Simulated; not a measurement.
# CsCdBr3, PBEsol: a self-consistent calculation at fixed positions

Program: an electronic-structure code (development build), plane waves with its own PAW datasets. The cell matches entry 1010122 of the Crystallography Open Database, at 0.978 times its volume per atom.

## Input

Lengths are in Å, energies in eV and positions fractional. Keys for the starting density, mixing and convergence are left out.

```yaml
crystal:
  lattice:
    - [5.29106, 0.0, 0.0]
    - [0.0, 5.29106, 0.0]
    - [0.0, 0.0, 5.29106]
  atoms:
    - { symbol: Cs, position: [0.0, 0.0, 0.0] }
    - { symbol: Cd, position: [0.5, 0.5, 0.5] }
    - { symbol: Br, position: [0.0, 0.5, 0.5] }
    - { symbol: Br, position: [0.5, 0.0, 0.5] }
    - { symbol: Br, position: [0.5, 0.5, 0.0] }
kpoints:
  mp_grid: { grid: [4, 4, 4], shift: [0.5, 0.5, 0.5] }
magnetization:
  spin_polarized: false
scf:
  occupations: { method: fermi_dirac }
  lower_state_search: "off"
hamiltonian:
  pseudopotentials: { kind: paw }
  xc: pbesol
basis:
  ecutwfc: 420
```

## Result

- Free energy: -21985.3076 eV per cell, -4397.0615 eV per atom (its zero depends on the PAW datasets)
- Energy extrapolated to zero smearing: -21985.3076 eV per cell
- Valence electrons: 50
- k-points at the start of the run: 4
- Spin: not polarised

Electrons near each atom are the smooth valence density's integral over a sphere (radii in Å: Cs 1.40, Cd 1.40, Br 1.40). The spheres may overlap, only waves up to 11 Å⁻¹ are summed, and the values aren't ionic charges.

| Atom | Electrons |
|---|---|
| Cs 1 | 6.68 |
| Cd 2 | 18.76 |
| Br 3 | 6.15 |
| Br 4 | 6.15 |
| Br 5 | 6.15 |

Long-wave Fourier components of the smooth valence density, as the integral over the cell of the density times exp(-iG·r), in electrons:

| h k l | d, Å | Re | Im |
|---|---|---|---|
| 0 0 1 | 5.291 | -16.4 | 0.00 |
| 0 1 0 | 5.291 | -16.4 | 0.00 |
| 1 0 0 | 5.291 | -16.4 | 0.00 |
| 0 1 1 | 3.741 | 15.4 | 0.00 |
| 0 1 -1 | 3.741 | 15.4 | 0.00 |
| 1 0 1 | 3.741 | 15.4 | 0.00 |
| 1 0 -1 | 3.741 | 15.4 | 0.00 |
| 1 1 0 | 3.741 | 15.4 | 0.00 |
| 1 -1 0 | 3.741 | 15.4 | 0.00 |
| 1 1 1 | 3.055 | -1.58 | 0.00 |
| 1 1 -1 | 3.055 | -1.58 | 0.00 |
| 1 -1 1 | 3.055 | -1.58 | 0.00 |
| 1 -1 -1 | 3.055 | -1.58 | 0.00 |
| 0 0 2 | 2.646 | 21.0 | 0.00 |

This state isn't known to be the ground state.
